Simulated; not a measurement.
# Ir4Lu4Ge4, a composed functional: a self-consistent calculation at fixed positions

Program: an electronic-structure code (development build), plane waves with its own PAW datasets. The cell matches entry 1537052 of the Crystallography Open Database, at 0.975 times its volume per atom.

## Input

Lengths are in Å, energies in eV and positions fractional. Keys for the starting density, mixing and convergence are left out.

```yaml
crystal:
  lattice:
    - [6.625316, 0.0, 0.0]
    - [0.0, 4.166482, 0.0]
    - [0.0, 0.0, 7.481123]
  atoms:
    - { symbol: Ir, position: [0.338, 0.25, 0.43821] }
    - { symbol: Ir, position: [0.162, 0.75, 0.93821] }
    - { symbol: Ir, position: [0.838, 0.25, 0.06179] }
    - { symbol: Ir, position: [0.662, 0.75, 0.56179] }
    - { symbol: Lu, position: [0.9902, 0.25, 0.6899] }
    - { symbol: Lu, position: [0.5098, 0.75, 0.1899] }
    - { symbol: Lu, position: [0.4902, 0.25, 0.8101] }
    - { symbol: Lu, position: [0.0098, 0.75, 0.3101] }
    - { symbol: Ge, position: [0.2118, 0.25, 0.1152] }
    - { symbol: Ge, position: [0.2882, 0.75, 0.6152] }
    - { symbol: Ge, position: [0.7118, 0.25, 0.3848] }
    - { symbol: Ge, position: [0.7882, 0.75, 0.8848] }
kpoints:
  mp_grid: { grid: [3, 4, 3], shift: [0.0, 0.0, 0.0] }
magnetization:
  spin_polarized: false
scf:
  occupations: { method: fermi_dirac }
  lower_state_search: "off"
hamiltonian:
  pseudopotentials: { kind: paw }
  xc: { exchange: r2scan, correlation: pbe }
basis:
  ecutwfc: 500
```

## Result

- Free energy: -123974.1273 eV per cell, -10331.1773 eV per atom (its zero depends on the PAW datasets)
- Energy extrapolated to zero smearing: -123974.0925 eV per cell
- Valence electrons: 224
- k-points at the start of the run: 12
- Spin: not polarised

Electrons near each atom are the smooth valence density's integral over a sphere (radii in Å: Ir 1.40, Lu 1.40, Ge 1.40). The spheres may overlap, only waves up to 11 Å⁻¹ are summed, and the values aren't ionic charges.

| Atom | Electrons |
|---|---|
| Ir 1 | 16.25 |
| Ir 2 | 16.25 |
| Ir 3 | 16.25 |
| Ir 4 | 16.25 |
| Lu 5 | 22.96 |
| Lu 6 | 22.96 |
| Lu 7 | 22.96 |
| Lu 8 | 22.96 |
| Ge 9 | 13.50 |
| Ge 10 | 13.50 |
| Ge 11 | 13.50 |
| Ge 12 | 13.50 |

Long-wave Fourier components of the smooth valence density, as its integral over the cell times exp(-iG·r), in electrons:

| h k l | d, Å | Re | Im |
|---|---|---|---|
| 1 0 1 | 4.960 | 4.13 | 0.00 |
| 1 0 -1 | 4.960 | 4.13 | 0.00 |
| 0 0 2 | 3.741 | -16.6 | 0.00 |
| 0 1 1 | 3.640 | 24.4 | 0.00 |
| 0 1 -1 | 3.640 | -24.4 | 0.00 |
| 2 0 0 | 3.313 | 15.9 | 0.00 |
| 1 0 2 | 3.257 | -10.3 | 0.00 |
| 1 0 -2 | 3.257 | 10.3 | 0.00 |
| 1 1 1 | 3.190 | 2.71 | 0.00 |
| 1 1 -1 | 3.190 | 2.71 | 0.00 |
| 1 -1 1 | 3.190 | -2.71 | 0.00 |
| 1 -1 -1 | 3.190 | -2.71 | 0.00 |
| 2 0 1 | 3.029 | -6.20 | 0.00 |
| 2 0 -1 | 3.029 | 6.20 | 0.00 |

This state isn't known to be the ground state.
